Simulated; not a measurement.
# Se2Eu2, PBE: a self-consistent calculation at fixed positions

Program: an electronic-structure code (development build), plane waves with its own PAW datasets. The cell is strained, with displaced atoms. It was generated, and needn't be a real material.

## Input

Lengths are in Å, energies in eV and positions fractional. Keys for the starting density, mixing and convergence are left out.

```yaml
crystal:
  lattice:
    - [-3.14669, -0.031088, 3.15469]
    - [3.063483, 0.057492, 3.071484]
    - [0.08858, 6.054484, 0.026404]
  atoms:
    - { symbol: Se, position: [0.997402, 0.971516, 0.476456] }
    - { symbol: Se, position: [0.482043, 0.418728, 0.02152] }
    - { symbol: Eu, position: [0.045333, 0.993594, 0.01923] }
    - { symbol: Eu, position: [0.522516, 0.485474, 0.539283] }
kpoints:
  mp_grid: { grid: [4, 4, 3], shift: [0.5, 0.5, 0.5] }
magnetization:
  spin_polarized: false
scf:
  occupations: { method: fermi_dirac }
  lower_state_search: "off"
hamiltonian:
  pseudopotentials: { kind: paw }
  xc: pbe
basis:
  ecutwfc: 420
```

## Result

- Free energy: -28465.1019 eV per cell, -7116.2755 eV per atom (its zero depends on the PAW datasets)
- Energy extrapolated to zero smearing: -28464.2208 eV per cell
- Valence electrons: 66
- k-points at the start of the run: 24
- Spin: not polarised

Electrons near each atom are the smooth valence density's integral over a sphere (radii in Å: Se 1.40, Eu 1.40). The spheres may overlap, only waves up to 11 Å⁻¹ are summed, and the values aren't ionic charges.

| Atom | Electrons |
|---|---|
| Se 1 | 15.09 |
| Se 2 | 15.13 |
| Eu 3 | 14.80 |
| Eu 4 | 14.73 |

Long-wave Fourier components of the smooth valence density, as its integral over the cell times exp(-iG·r), in electrons:

| h k l | d, Å | Re | Im |
|---|---|---|---|
| 0 0 1 | 6.052 | 0.36 | -2.31 |
| 1 0 0 | 4.455 | -0.29 | -3.08 |
| 0 1 0 | 4.337 | 1.53 | -4.76 |
| 1 0 -1 | 3.613 | -1.80 | -2.05 |
| 0 1 1 | 3.571 | -0.75 | -11.0 |
| 1 0 1 | 3.564 | -3.64 | -10.3 |
| 0 1 -1 | 3.482 | -0.48 | -2.22 |
| 1 1 0 | 3.112 | 39.7 | 5.80 |
| 1 -1 0 | 3.103 | 40.4 | -11.6 |
| 0 0 2 | 3.026 | 39.1 | -6.65 |
| 1 -1 -1 | 2.795 | -0.02 | -1.49 |
| 1 1 1 | 2.778 | -0.83 | 0.80 |
| 1 1 -1 | 2.757 | -2.72 | 3.74 |
| 1 -1 1 | 2.729 | -1.26 | -4.78 |

This state isn't known to be the ground state.
